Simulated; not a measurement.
# O3VCu, r2SCAN: a self-consistent calculation at fixed positions

Program: an electronic-structure code (development build), plane waves with its own PAW datasets. The cell matches entry 1526340 of the Crystallography Open Database, at 0.978 times its volume per atom.

## Input

Lengths are in Å, energies in eV and positions fractional. Keys for the starting density, mixing and convergence are left out.

```yaml
crystal:
  lattice:
    - [4.92778145, 0.0, 0.0]
    - [2.35653286, 4.81667162, 0.0]
    - [-2.38841465, 1.1381859, 4.09928169]
  atoms:
    - { symbol: O, position: [0.3546, 0.2248, 0.9717] }
    - { symbol: V, position: [0.2087, 0.9368, 0.852] }
    - { symbol: O, position: [0.0112, 0.7636, 0.5628] }
    - { symbol: O, position: [0.2734, 0.7679, 0.2073] }
    - { symbol: Cu, position: [0.2214, 0.429, 0.3612] }
kpoints:
  mp_grid: { grid: [5, 4, 5], shift: [0.5, 0.5, 0.5] }
magnetization:
  spin_polarized: true
scf:
  occupations: { method: methfessel_paxton, width: 0.2643 }
hamiltonian:
  pseudopotentials: { kind: paw }
  xc: r2scan
basis:
  ecutwfc: 500
```

## Result

- Free energy: -11249.4004 eV per cell, -2249.8801 eV per atom (its zero depends on the PAW datasets)
- Energy extrapolated to zero smearing: -11249.3940 eV per cell
- Valence electrons: 50
- k-points at the start of the run: 50
- Spin: collinear
- Total spin moment of the cell: about 0.0 μB

Electrons near each atom are the smooth valence density's integral over a sphere (radii in Å: O 0.95, V 1.40, Cu 1.40). The spheres may overlap, only waves up to 11 Å⁻¹ are summed, and the values aren't ionic charges. The spin moments are the program's own, from other spheres that don't overlap.

| Atom | Electrons | Spin moment, μB |
|---|---|---|
| O 1 | 5.46 | 0.23 |
| V 2 | 12.82 | -0.60 |
| O 3 | 5.56 | 0.20 |
| O 4 | 5.57 | 0.20 |
| Cu 5 | 17.91 | 0.33 |

Long-wave Fourier components of the smooth valence density, as the integral over the cell of the density times exp(-iG·r), in electrons:

| h k l | d, Å | Re | Im |
|---|---|---|---|
| 0 1 0 | 4.641 | -3.65 | 2.25 |
| 0 0 1 | 4.099 | -2.79 | -6.71 |
| 1 0 -1 | 4.060 | 0.20 | -2.59 |
| 1 1 0 | 4.059 | -2.28 | 11.8 |
| 1 0 0 | 3.719 | 6.40 | -33.7 |
| 1 1 -1 | 3.599 | -6.35 | -21.1 |
| 0 1 1 | 3.585 | 10.3 | 15.3 |
| 0 1 -1 | 2.731 | 16.6 | -16.2 |
| 1 -1 -1 | 2.702 | -19.9 | -13.1 |
| 1 2 0 | 2.654 | 17.3 | -1.51 |
| 1 1 1 | 2.475 | 14.6 | -6.73 |
| 2 1 -1 | 2.462 | -13.1 | -4.28 |
| 1 0 -2 | 2.439 | -18.1 | 3.51 |
| 1 -1 0 | 2.379 | 1.33 | -0.64 |

This state isn't known to be the ground state.
